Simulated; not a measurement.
# Ca2Zn2K2, r2SCAN: a self-consistent calculation at fixed positions

Program: an electronic-structure code (development build), plane waves with its own PAW datasets. The cell is a known structure type with other elements put in, at an estimated volume. It was generated, and needn't be a real material.

## Input

Lengths are in Å, energies in eV and positions fractional. Keys for the starting density, mixing and convergence are left out.

```yaml
crystal:
  lattice:
    - [4.871864, 0.0, 0.0]
    - [-2.435932, 4.219159, 0.0]
    - [0.0, 0.0, 7.983367]
  atoms:
    - { symbol: Ca, position: [0.0, 0.0, 0.247] }
    - { symbol: Ca, position: [0.0, 0.0, 0.747] }
    - { symbol: Zn, position: [0.3333, 0.6667, 0.0518] }
    - { symbol: Zn, position: [0.6666, 0.3333, 0.5518] }
    - { symbol: K, position: [0.3333, 0.6667, 0.467] }
    - { symbol: K, position: [0.6666, 0.3333, 0.967] }
kpoints:
  mp_grid: { grid: [4, 4, 3], shift: [0.0, 0.0, 0.0] }
magnetization:
  spin_polarized: false
scf:
  occupations: { method: fermi_dirac, width: 0.0673 }
  lower_state_search: "off"
hamiltonian:
  pseudopotentials: { kind: paw }
  xc: r2scan
basis:
  ecutwfc: 500
```

## Result

- Free energy: -13376.9411 eV per cell, -2229.4902 eV per atom (its zero depends on the PAW datasets)
- Energy extrapolated to zero smearing: -13376.8998 eV per cell
- Valence electrons: 62
- k-points at the start of the run: 17
- Spin: not polarised

Electrons near each atom are the smooth valence density's integral over a sphere (radii in Å: Ca 1.40, Zn 1.40, K 1.40). The spheres may overlap, only waves up to 11 Å⁻¹ are summed, and the values aren't ionic charges.

| Atom | Electrons |
|---|---|
| Ca 1 | 8.37 |
| Ca 2 | 8.37 |
| Zn 3 | 11.18 |
| Zn 4 | 11.18 |
| K 5 | 7.96 |
| K 6 | 7.96 |

Long-wave Fourier components of the smooth valence density, as its integral over the cell times exp(-iG·r), in electrons:

| h k l | d, Å | Re | Im |
|---|---|---|---|
| 0 1 0 | 4.219 | -2.28 | 0.00 |
| 1 0 0 | 4.219 | -2.29 | -0.01 |
| 1 -1 0 | 4.219 | -2.29 | -0.01 |
| 0 0 2 | 3.992 | 13.2 | -7.33 |
| 0 1 1 | 3.730 | 7.31 | 5.44 |
| 0 1 -1 | 3.730 | -7.31 | 5.44 |
| 1 0 1 | 3.730 | -7.30 | -5.44 |
| 1 0 -1 | 3.730 | 7.31 | -5.44 |
| 1 -1 1 | 3.730 | 7.30 | 5.44 |
| 1 -1 -1 | 3.730 | -7.31 | 5.44 |
| 0 1 2 | 2.900 | -21.6 | 2.61 |
| 0 1 -2 | 2.900 | -21.6 | -2.61 |
| 1 0 2 | 2.900 | -21.6 | 2.61 |
| 1 0 -2 | 2.900 | -21.6 | -2.62 |

This state isn't known to be the ground state.
